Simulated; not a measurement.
# Ti2Ge2Er2, PBE +U: a self-consistent calculation at fixed positions

Program: an electronic-structure code (development build), plane waves with its own PAW datasets. The cell is strained, with displaced atoms. It was generated, and needn't be a real material.

## Input

Lengths are in Å, energies in eV and positions fractional. Keys for the starting density, mixing and convergence are left out.

```yaml
crystal:
  lattice:
    - [3.855655, 0.064661, 0.05261]
    - [0.064661, 4.128634, -0.127483]
    - [0.098944, -0.239757, 7.361716]
  atoms:
    - { symbol: Ti, position: [0.749741, 0.269634, 0.981473], spin: 1.0 }
    - { symbol: Ti, position: [0.219501, 0.72079, 0.994286], spin: 1.0 }
    - { symbol: Ge, position: [0.221323, 0.234869, 0.21947], spin: 0.0 }
    - { symbol: Ge, position: [0.748185, 0.763764, 0.758901], spin: 0.0 }
    - { symbol: Er, position: [0.226856, 0.262817, 0.668454], spin: 3.0 }
    - { symbol: Er, position: [0.75577, 0.725206, 0.324979], spin: 3.0 }
kpoints:
  mp_grid: { grid: [5, 5, 3], shift: [0.0, 0.0, 0.0] }
magnetization:
  spin_polarized: true
scf:
  occupations: { method: fermi_dirac }
hamiltonian:
  pseudopotentials: { kind: paw }
  xc: pbe
  hubbard:
    projectors: all-electron-ortho-atomic
    sites:
      - { species: Er, l: f, u_eff: 6.67 }
      - { species: Ti, l: d, u_eff: 3.32 }
basis:
  ecutwfc: 420
```

## Result

- Free energy: -37758.9740 eV per cell, -6293.1623 eV per atom (its zero depends on the PAW datasets)
- Energy extrapolated to zero smearing: -37758.8969 eV per cell
- Valence electrons: 96
- k-points at the start of the run: 38
- Spin: collinear
- Total spin moment of the cell: about 9.2 μB

Electrons near each atom are the smooth valence density's integral over a sphere (radii in Å: Ti 1.40, Ge 1.40, Er 1.40). The spheres may overlap, only waves up to 11 Å⁻¹ are summed, and the values aren't ionic charges. The spin moments are the program's own, from other spheres that don't overlap.

| Atom | Electrons | Spin moment, μB |
|---|---|---|
| Ti 1 | 11.17 | 0.96 |
| Ti 2 | 11.16 | 0.96 |
| Ge 3 | 13.35 | -0.05 |
| Ge 4 | 13.39 | -0.05 |
| Er 5 | 19.95 | 3.12 |
| Er 6 | 19.91 | 3.09 |

Long-wave Fourier components of the smooth valence density, as its integral over the cell times exp(-iG·r), in electrons:

| h k l | d, Å | Re | Im |
|---|---|---|---|
| 0 0 1 | 7.349 | 5.91 | 1.49 |
| 0 1 0 | 4.120 | -4.77 | -0.24 |
| 1 0 0 | 3.853 | 6.55 | 0.50 |
| 0 1 -1 | 3.696 | -8.21 | -1.68 |
| 0 0 2 | 3.674 | -22.2 | -1.05 |
| 0 1 1 | 3.500 | 6.84 | 0.03 |
| 1 0 1 | 3.453 | 6.66 | -1.23 |
| 1 0 -1 | 3.373 | -5.53 | -0.34 |
| 1 1 0 | 2.863 | -32.8 | -2.71 |
| 0 1 -2 | 2.834 | 24.2 | -0.08 |
| 1 -1 0 | 2.768 | 31.4 | 1.25 |
| 1 0 2 | 2.698 | -28.8 | -3.54 |
| 1 1 -1 | 2.689 | 26.8 | 1.62 |
| 0 1 2 | 2.659 | -26.7 | -2.58 |

A later search on this cell and these settings reached a lower state, so the state above isn't the ground state. An open f shell has many self-consistent states, and a run often ends in a higher one.
